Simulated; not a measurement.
# Bi2Cl2, r2SCAN: a self-consistent calculation at fixed positions

Program: an electronic-structure code (development build), plane waves with its own PAW datasets. The cell is a known structure type with other elements put in, at an estimated volume. It was generated, and needn't be a real material.

## Input

Lengths are in Å, energies in eV and positions fractional. Keys for the starting density, mixing and convergence are left out.

```yaml
crystal:
  lattice:
    - [0.0, 4.661661, 0.0]
    - [4.661661, 0.0, 0.0]
    - [2.33083, 2.33083, -5.678466]
  atoms:
    - { symbol: Bi, position: [0.11, 0.11, 0.78] }
    - { symbol: Bi, position: [0.89, 0.89, 0.22] }
    - { symbol: Cl, position: [0.36, 0.36, 0.28] }
    - { symbol: Cl, position: [0.64, 0.64, 0.72] }
kpoints:
  mp_grid: { grid: [4, 4, 3], shift: [0.0, 0.0, 0.5] }
magnetization:
  spin_polarized: false
scf:
  occupations: { method: fermi_dirac }
  lower_state_search: "off"
hamiltonian:
  pseudopotentials: { kind: paw }
  xc: r2scan
basis:
  ecutwfc: 500
```

## Result

- Free energy: -26988.4283 eV per cell, -6747.1071 eV per atom (its zero depends on the PAW datasets)
- Energy extrapolated to zero smearing: -26988.3604 eV per cell
- Valence electrons: 44
- k-points at the start of the run: 17
- Spin: not polarised

Electrons near each atom are the smooth valence density's integral over a sphere (radii in Å: Bi 1.40, Cl 1.28). The spheres may overlap, only waves up to 11 Å⁻¹ are summed, and the values aren't ionic charges.

| Atom | Electrons |
|---|---|
| Bi 1 | 12.83 |
| Bi 2 | 12.83 |
| Cl 3 | 6.13 |
| Cl 4 | 6.13 |

Long-wave Fourier components of the smooth valence density, as its integral over the cell times exp(-iG·r), in electrons:

| h k l | d, Å | Re | Im |
|---|---|---|---|
| 0 0 1 | 5.678 | 2.50 | 0.00 |
| 0 1 1 | 4.312 | 9.89 | 0.00 |
| 1 0 1 | 4.312 | 9.89 | 0.00 |
| 0 1 0 | 4.312 | 9.89 | 0.00 |
| 1 0 0 | 4.312 | 9.89 | 0.00 |
| 1 1 1 | 3.296 | 25.2 | 0.00 |
| 1 -1 0 | 3.296 | 25.2 | 0.00 |
| 0 1 2 | 2.939 | -1.32 | 0.00 |
| 0 1 -1 | 2.939 | -1.32 | 0.00 |
| 1 0 2 | 2.939 | -1.32 | 0.00 |
| 1 0 -1 | 2.939 | -1.32 | 0.00 |
| 1 1 0 | 2.851 | 1.56 | 0.00 |
| 1 1 2 | 2.851 | 1.56 | 0.00 |
| 1 -1 1 | 2.851 | 1.57 | 0.00 |

This state isn't known to be the ground state.
